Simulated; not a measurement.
# K4Ag2As2, PBE: a self-consistent calculation at fixed positions

Program: an electronic-structure code (development build), plane waves with its own PAW datasets. The cell is strained, with displaced atoms. It was generated, and needn't be a real material.

## Input

Lengths are in Å, energies in eV and positions fractional. Keys for the starting density, mixing and convergence are left out.

```yaml
crystal:
  lattice:
    - [5.032731, 3.96094, -0.013751]
    - [5.059753, -3.995127, -0.034704]
    - [0.029112, -0.015927, -6.084558]
  atoms:
    - { symbol: K, position: [0.682877, 0.96901, 0.7351] }
    - { symbol: K, position: [0.331939, 0.030091, 0.232034] }
    - { symbol: K, position: [0.966344, 0.684395, 0.24723] }
    - { symbol: K, position: [0.025461, 0.299959, 0.759576] }
    - { symbol: Ag, position: [0.493824, 0.502498, 0.014679] }
    - { symbol: Ag, position: [0.488194, 0.513563, 0.500452] }
    - { symbol: As, position: [0.23079, 0.768553, 0.766513] }
    - { symbol: As, position: [0.751461, 0.24825, 0.242117] }
kpoints:
  mp_grid: { grid: [3, 3, 3], shift: [0.0, 0.5, 0.5] }
magnetization:
  spin_polarized: false
scf:
  occupations: { method: fermi_dirac }
  lower_state_search: "off"
hamiltonian:
  pseudopotentials: { kind: paw }
  xc: pbe
basis:
  ecutwfc: 420
```

## Result

- Free energy: -31047.6874 eV per cell, -3880.9609 eV per atom (its zero depends on the PAW datasets)
- Energy extrapolated to zero smearing: -31047.6873 eV per cell
- Valence electrons: 104
- k-points at the start of the run: 14
- Spin: not polarised

Electrons near each atom are the smooth valence density's integral over a sphere (radii in Å: K 1.40, Ag 1.40, As 1.40). The spheres may overlap, only waves up to 11 Å⁻¹ are summed, and the values aren't ionic charges.

| Atom | Electrons |
|---|---|
| K 1 | 7.84 |
| K 2 | 7.85 |
| K 3 | 7.84 |
| K 4 | 7.84 |
| Ag 5 | 18.11 |
| Ag 6 | 18.04 |
| As 7 | 14.01 |
| As 8 | 14.05 |

Long-wave Fourier components of the smooth valence density, as the integral over the cell of the density times exp(-iG·r), in electrons:

| h k l | d, Å | Re | Im |
|---|---|---|---|
| 0 1 0 | 6.269 | -23.1 | 1.43 |
| 1 0 0 | 6.228 | -24.4 | -1.15 |
| 0 0 1 | 6.084 | 2.74 | -1.57 |
| 1 1 0 | 5.046 | 42.8 | 0.10 |
| 0 1 1 | 4.388 | -14.8 | 2.35 |
| 1 0 1 | 4.356 | 15.9 | 1.99 |
| 1 0 -1 | 4.348 | -14.8 | -4.68 |
| 0 1 -1 | 4.344 | 15.0 | -4.22 |
| 1 -1 0 | 3.978 | 0.42 | 0.82 |
| 1 1 1 | 3.902 | 2.18 | -0.90 |
| 1 1 -1 | 3.866 | 0.56 | -0.55 |
| 1 -1 -1 | 3.337 | 16.8 | -2.46 |
| 1 -1 1 | 3.322 | -20.1 | -2.60 |
| 0 2 0 | 3.134 | 7.39 | -1.17 |

This state isn't known to be the ground state.
